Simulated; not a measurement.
# Bi2Ni2S6, LDA: a self-consistent calculation at fixed positions

Program: an electronic-structure code (development build), plane waves with its own PAW datasets. The cell is a known structure type with other elements put in, at an estimated volume. It was generated, and needn't be a real material.

## Input

Lengths are in Å, energies in eV and positions fractional. Keys for the starting density, mixing and convergence are left out.

```yaml
crystal:
  lattice:
    - [6.52024411, 0.0, 0.0]
    - [-3.26012205, 5.64670967, 0.0]
    - [-3.26012205, 1.88224091, 5.40348982]
  atoms:
    - { symbol: Bi, position: [0.0, 0.0, 0.0] }
    - { symbol: Bi, position: [0.5, 0.5, 0.5] }
    - { symbol: Ni, position: [0.22109, 0.77891, 0.66327] }
    - { symbol: Ni, position: [0.72109, 0.27891, 0.16327] }
    - { symbol: S, position: [0.3983, 0.06511, 0.85702] }
    - { symbol: S, position: [0.93489, 0.47617, 0.85702] }
    - { symbol: S, position: [0.52383, 0.6017, 0.85702] }
    - { symbol: S, position: [0.43489, 0.1017, 0.35702] }
    - { symbol: S, position: [0.02383, 0.56511, 0.35702] }
    - { symbol: S, position: [0.8983, 0.97617, 0.35702] }
kpoints:
  mp_grid: { grid: [4, 4, 4], shift: [0.0, 0.0, 0.0] }
magnetization:
  spin_polarized: false
scf:
  occupations: { method: fermi_dirac }
  lower_state_search: "off"
hamiltonian:
  pseudopotentials: { kind: paw }
  xc: lda
basis:
  ecutwfc: 420
```

## Result

- Free energy: -40937.9186 eV per cell, -4093.7919 eV per atom (its zero depends on the PAW datasets)
- Energy extrapolated to zero smearing: -40937.8197 eV per cell
- Valence electrons: 102
- k-points at the start of the run: 13
- Spin: not polarised

Electrons near each atom are the smooth valence density's integral over a sphere (radii in Å: Bi 1.40, Ni 1.38, S 1.32). The spheres may overlap, only waves up to 11 Å⁻¹ are summed, and the values aren't ionic charges.

| Atom | Electrons |
|---|---|
| Bi 1 | 12.71 |
| Bi 2 | 12.71 |
| Ni 3 | 17.81 |
| Ni 4 | 17.81 |
| S 5 | 5.26 |
| S 6 | 5.26 |
| S 7 | 5.26 |
| S 8 | 5.26 |
| S 9 | 5.26 |
| S 10 | 5.26 |

Long-wave Fourier components of the smooth valence density, as its integral over the cell times exp(-iG·r), in electrons:

| h k l | d, Å | Re | Im |
|---|---|---|---|
| 1 0 -1 | 4.633 | -12.4 | 16.7 |
| 1 -1 0 | 4.633 | -12.4 | -16.7 |
| 0 1 1 | 4.633 | -12.4 | -16.7 |
| 1 -1 -2 | 3.292 | 35.3 | -14.4 |
| 0 1 -1 | 3.292 | 35.3 | -14.4 |
| 1 0 1 | 3.292 | 35.3 | 14.4 |
| 2 -1 -1 | 3.260 | 38.5 | 0.00 |
| 1 -2 -1 | 3.260 | 38.5 | 0.00 |
| 1 1 0 | 3.260 | 38.5 | 0.00 |
| 2 -1 0 | 2.791 | -5.25 | 4.15 |
| 2 -1 -2 | 2.791 | 5.25 | 4.15 |
| 1 1 1 | 2.791 | 5.25 | -4.15 |
| 1 1 -1 | 2.791 | -5.25 | -4.15 |
| 1 -2 0 | 2.791 | 5.25 | -4.15 |

This state isn't known to be the ground state.
